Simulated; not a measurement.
# Co2YSi2, r2SCAN: a self-consistent calculation at fixed positions

Program: an electronic-structure code (development build), plane waves with its own PAW datasets. The cell is a known structure type with other elements put in, then strained and with its atoms displaced. It was generated, and needn't be a real material.

## Input

Lengths are in Å, energies in eV and positions fractional. Keys for the starting density, mixing and convergence are left out.

```yaml
crystal:
  lattice:
    - [-0.008636, 4.022121, 0.010393]
    - [3.957668, -0.008636, 0.000431]
    - [1.973986, 1.993954, -4.872604]
  atoms:
    - { symbol: Co, position: [0.74769, 0.22638, 0.502398] }
    - { symbol: Co, position: [0.245957, 0.720794, 0.51183] }
    - { symbol: "Y", position: [0.964647, 0.974664, 0.029939] }
    - { symbol: Si, position: [0.356289, 0.361093, 0.270928] }
    - { symbol: Si, position: [0.630535, 0.619296, 0.742737] }
kpoints:
  mp_grid: { grid: [5, 5, 4], shift: [0.0, 0.0, 0.5] }
magnetization:
  spin_polarized: false
scf:
  occupations: { method: gaussian, width: 0.1251 }
  lower_state_search: "off"
hamiltonian:
  pseudopotentials: { kind: paw }
  xc: r2scan
basis:
  ecutwfc: 500
```

## Result

- Free energy: -15404.5011 eV per cell, -3080.9002 eV per atom (its zero depends on the PAW datasets)
- Energy extrapolated to zero smearing: -15404.4899 eV per cell
- Valence electrons: 53
- k-points at the start of the run: 50
- Spin: not polarised

Electrons near each atom are the smooth valence density's integral over a sphere (radii in Å: Co 1.39, Y 1.40, Si 1.40). The spheres may overlap, only waves up to 11 Å⁻¹ are summed, and the values aren't ionic charges.

| Atom | Electrons |
|---|---|
| Co 1 | 17.00 |
| Co 2 | 17.00 |
| Y 3 | 8.83 |
| Si 4 | 3.76 |
| Si 5 | 3.72 |

Long-wave Fourier components of the smooth valence density, as its integral over the cell times exp(-iG·r), in electrons:

| h k l | d, Å | Re | Im |
|---|---|---|---|
| 0 0 1 | 4.878 | -22.7 | -0.13 |
| 1 0 0 | 3.725 | 4.20 | 1.36 |
| 1 0 1 | 3.712 | 4.71 | 0.22 |
| 0 1 0 | 3.668 | 3.49 | 0.79 |
| 0 1 1 | 3.667 | 3.81 | -0.27 |
| 1 -1 0 | 2.827 | -17.7 | 3.87 |
| 1 1 1 | 2.815 | -17.8 | -2.44 |
| 1 0 -1 | 2.535 | 3.99 | 1.71 |
| 1 0 2 | 2.522 | 3.77 | -0.59 |
| 0 1 -1 | 2.513 | 5.81 | 1.71 |
| 0 1 2 | 2.512 | 5.88 | -0.85 |
| 1 -1 -1 | 2.450 | 25.9 | -1.31 |
| 1 -1 1 | 2.442 | 25.8 | -4.74 |
| 1 1 0 | 2.442 | 25.5 | 5.59 |

This state isn't known to be the ground state.
